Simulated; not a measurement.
# HoTe, a composed functional: a self-consistent calculation at fixed positions

Program: an electronic-structure code (development build), plane waves with its own PAW datasets. The cell matches entry 4031650 of the Crystallography Open Database, at 0.991 times its volume per atom.

## Input

Lengths are in Å, energies in eV and positions fractional. Keys for the starting density, mixing and convergence are left out.

```yaml
crystal:
  lattice:
    - [0.0, 3.02707501, 3.02707501]
    - [3.02707501, 0.0, 3.02707501]
    - [3.02707501, 3.02707501, 0.0]
  atoms:
    - { symbol: Ho, position: [0.0, 0.0, 0.0] }
    - { symbol: Te, position: [0.5, 0.5, 0.5] }
kpoints:
  mp_grid: { grid: [5, 5, 5], shift: [0.0, 0.0, 0.0] }
magnetization:
  spin_polarized: false
scf:
  occupations: { method: gaussian, width: 0.0107 }
  lower_state_search: "off"
hamiltonian:
  pseudopotentials: { kind: paw }
  xc: { exchange: b88, correlation: lyp }
basis:
  ecutwfc: 420
```

## Result

- Free energy: -18339.1279 eV per cell, -9169.5639 eV per atom (its zero depends on the PAW datasets)
- Energy extrapolated to zero smearing: -18339.1257 eV per cell
- Valence electrons: 37
- k-points at the start of the run: 10
- Spin: not polarised

Electrons near each atom are the smooth valence density's integral over a sphere (radii in Å: Ho 1.40, Te 1.40). The spheres may overlap, only waves up to 11 Å⁻¹ are summed, and the values aren't ionic charges.

| Atom | Electrons |
|---|---|
| Ho 1 | 19.05 |
| Te 2 | 14.40 |

Long-wave Fourier components of the smooth valence density, as its integral over the cell times exp(-iG·r), in electrons:

| h k l | d, Å | Re | Im |
|---|---|---|---|
| 0 0 1 | 3.495 | 4.26 | 0.00 |
| 0 1 0 | 3.495 | 4.26 | 0.00 |
| 1 0 0 | 3.495 | 4.26 | 0.00 |
| 1 1 1 | 3.495 | 4.26 | 0.00 |
| 0 1 1 | 3.027 | 23.2 | 0.00 |
| 1 0 1 | 3.027 | 23.2 | 0.00 |
| 1 1 0 | 3.027 | 23.2 | 0.00 |
| 0 1 -1 | 2.140 | 16.7 | 0.00 |
| 1 0 -1 | 2.140 | 16.7 | 0.00 |
| 1 1 2 | 2.140 | 16.7 | 0.00 |
| 1 2 1 | 2.140 | 16.7 | 0.00 |
| 1 -1 0 | 2.140 | 16.7 | 0.00 |
| 2 1 1 | 2.140 | 16.7 | 0.00 |
| 0 1 2 | 1.825 | 3.22 | 0.00 |

A later search on this cell and these settings reached a state 11 meV per atom lower, so the state above isn't the ground state.
